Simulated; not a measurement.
# OsCaBa2O6, r2SCAN +U: a self-consistent calculation at fixed positions

Program: an electronic-structure code (development build), plane waves with its own PAW datasets. The cell is a known structure type with other elements put in, at an estimated volume. It was generated, and needn't be a real material.

## Input

Lengths are in Å, energies in eV and positions fractional. Keys for the starting density, mixing and convergence are left out.

```yaml
crystal:
  lattice:
    - [0.0, 4.20214661, 4.20214661]
    - [4.20214661, 0.0, 4.20214661]
    - [4.20214661, 4.20214661, 0.0]
  atoms:
    - { symbol: Os, position: [0.0, 0.0, 0.0], spin: 2.0 }
    - { symbol: Ca, position: [0.5, 0.5, 0.5] }
    - { symbol: Ba, position: [0.25, 0.25, 0.25] }
    - { symbol: Ba, position: [0.75, 0.75, 0.75] }
    - { symbol: O, position: [0.771289916, 0.228710084, 0.228710084] }
    - { symbol: O, position: [0.228710084, 0.771289916, 0.771289916] }
    - { symbol: O, position: [0.228710084, 0.771289916, 0.228710084] }
    - { symbol: O, position: [0.771289916, 0.228710084, 0.771289916] }
    - { symbol: O, position: [0.228710084, 0.228710084, 0.771289916] }
    - { symbol: O, position: [0.771289916, 0.771289916, 0.228710084] }
kpoints:
  mp_grid: { grid: [4, 4, 4], shift: [0.0, 0.0, 0.0] }
magnetization:
  spin_polarized: true
scf:
  occupations: { method: fermi_dirac, width: 0.0888 }
hamiltonian:
  pseudopotentials: { kind: paw }
  xc: r2scan
  hubbard:
    projectors: all-electron-ortho-atomic
    sites: [{ species: Os, l: d, u_eff: 1.86 }]
basis:
  ecutwfc: 500
```

## Result

- Free energy: -28567.5378 eV per cell, -2856.7538 eV per atom (its zero depends on the PAW datasets)
- Energy extrapolated to zero smearing: -28567.4854 eV per cell
- Valence electrons: 82
- k-points at the start of the run: 8
- Spin: collinear
- Total spin moment of the cell: about 2.0 μB

Electrons near each atom are the smooth valence density's integral over a sphere (radii in Å: Os 1.40, Ca 1.40, Ba 1.40, O 0.95). The spheres may overlap, only waves up to 11 Å⁻¹ are summed, and the values aren't ionic charges. The spin moments are the program's own, from other spheres that don't overlap.

| Atom | Electrons | Spin moment, μB |
|---|---|---|
| Os 1 | 15.77 | 0.97 |
| Ca 2 | 8.75 | 0.01 |
| Ba 3 | 7.33 | 0.01 |
| Ba 4 | 7.33 | 0.01 |
| O 5 | 5.73 | 0.05 |
| O 6 | 5.73 | 0.05 |
| O 7 | 5.73 | 0.05 |
| O 8 | 5.73 | 0.05 |
| O 9 | 5.73 | 0.05 |
| O 10 | 5.73 | 0.05 |

Eigenvalues of the Hubbard occupation matrices (spin up; spin down):

- Os 1 5d: 0.48 0.48 0.85 0.85 0.85; 0.39 0.39 0.39 0.46 0.46

Long-wave Fourier components of the smooth valence density, as its integral over the cell times exp(-iG·r), in electrons:

| h k l | d, Å | Re | Im |
|---|---|---|---|
| 0 0 1 | 4.852 | 9.02 | 0.00 |
| 0 1 0 | 4.852 | 9.02 | 0.00 |
| 1 0 0 | 4.852 | 9.02 | 0.00 |
| 1 1 1 | 4.852 | 9.02 | 0.00 |
| 0 1 1 | 4.202 | 18.5 | 0.00 |
| 1 0 1 | 4.202 | 18.5 | 0.00 |
| 1 1 0 | 4.202 | 18.5 | 0.00 |
| 0 1 -1 | 2.971 | 12.6 | 0.00 |
| 1 0 -1 | 2.971 | 12.6 | 0.00 |
| 1 1 2 | 2.971 | 12.6 | 0.00 |
| 1 2 1 | 2.971 | 12.6 | 0.00 |
| 1 -1 0 | 2.971 | 12.6 | 0.00 |
| 2 1 1 | 2.971 | 12.6 | 0.00 |
| 0 1 2 | 2.534 | 1.45 | 0.00 |

This state isn't known to be the ground state.
